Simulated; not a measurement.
# S4GeHgCu2, PBE with spin-orbit coupling: a self-consistent calculation at fixed positions

Program: an electronic-structure code (development build), plane waves with its own PAW datasets. The cell is strained, with displaced atoms. It was generated, and needn't be a real material.

## Input

Lengths are in Å, energies in eV and positions fractional. Keys for the starting density, mixing and convergence are left out.

```yaml
crystal:
  lattice:
    - [0.077604, 5.54921, 0.055554]
    - [5.427321, 0.077604, 0.034529]
    - [2.719293, 2.760041, -5.2278]
  atoms:
    - { symbol: S, position: [0.412942, 0.395389, 0.734555] }
    - { symbol: S, position: [0.598221, 0.138689, 0.262079] }
    - { symbol: S, position: [0.859694, 0.864911, 0.733571] }
    - { symbol: S, position: [0.125566, 0.591616, 0.264857] }
    - { symbol: Ge, position: [0.484726, 0.511146, 0.004872] }
    - { symbol: Hg, position: [0.994068, 0.996368, 0.013623] }
    - { symbol: Cu, position: [0.74739, 0.234866, 0.503367] }
    - { symbol: Cu, position: [0.255146, 0.750612, 0.495278] }
kpoints:
  mp_grid: { grid: [4, 4, 4], shift: [0.5, 0.0, 0.0] }
magnetization:
  noncollinear: true
  spin_orbit: true
scf:
  occupations: { method: fermi_dirac }
hamiltonian:
  pseudopotentials: { kind: paw_fr }
  xc: pbe
basis:
  ecutwfc: 420
```

## Result

- Free energy: -35010.6216 eV per cell, -4376.3277 eV per atom (its zero depends on the PAW datasets)
- Energy extrapolated to zero smearing: -35010.6194 eV per cell
- Valence electrons: 96
- k-points at the start of the run: 32
- Spin: spinor wavefunctions, with every site's spin moment under 0.01 μB

Electrons near each atom are the smooth valence density's integral over a sphere (radii in Å: S 1.32, Ge 1.40, Hg 1.40, Cu 1.40). The spheres may overlap, only waves up to 11 Å⁻¹ are summed, and the values aren't ionic charges.

| Atom | Electrons |
|---|---|
| S 1 | 5.43 |
| S 2 | 5.46 |
| S 3 | 5.44 |
| S 4 | 5.51 |
| Ge 5 | 13.26 |
| Hg 6 | 18.69 |
| Cu 7 | 18.88 |
| Cu 8 | 18.67 |

Long-wave Fourier components of the smooth valence density, as its integral over the cell times exp(-iG·r), in electrons:

| h k l | d, Å | Re | Im |
|---|---|---|---|
| 0 0 1 | 5.272 | -7.35 | -1.92 |
| 1 0 0 | 4.949 | 2.47 | 0.04 |
| 1 0 1 | 4.869 | 3.04 | -2.04 |
| 0 1 0 | 4.848 | 4.95 | 0.91 |
| 0 1 1 | 4.800 | 2.45 | 0.30 |
| 1 1 1 | 3.934 | -6.19 | -1.31 |
| 1 -1 0 | 3.825 | -6.44 | 3.28 |
| 1 1 0 | 3.188 | 52.5 | 13.4 |
| 1 1 2 | 3.119 | 52.5 | -11.3 |
| 1 -1 -1 | 3.103 | 51.6 | -9.36 |
| 1 -1 1 | 3.089 | 51.8 | 9.69 |
| 1 0 -1 | 2.996 | 5.44 | 0.56 |
| 0 1 -1 | 2.966 | 1.66 | 1.43 |
| 1 0 2 | 2.942 | 4.60 | -2.18 |

This state isn't known to be the ground state.
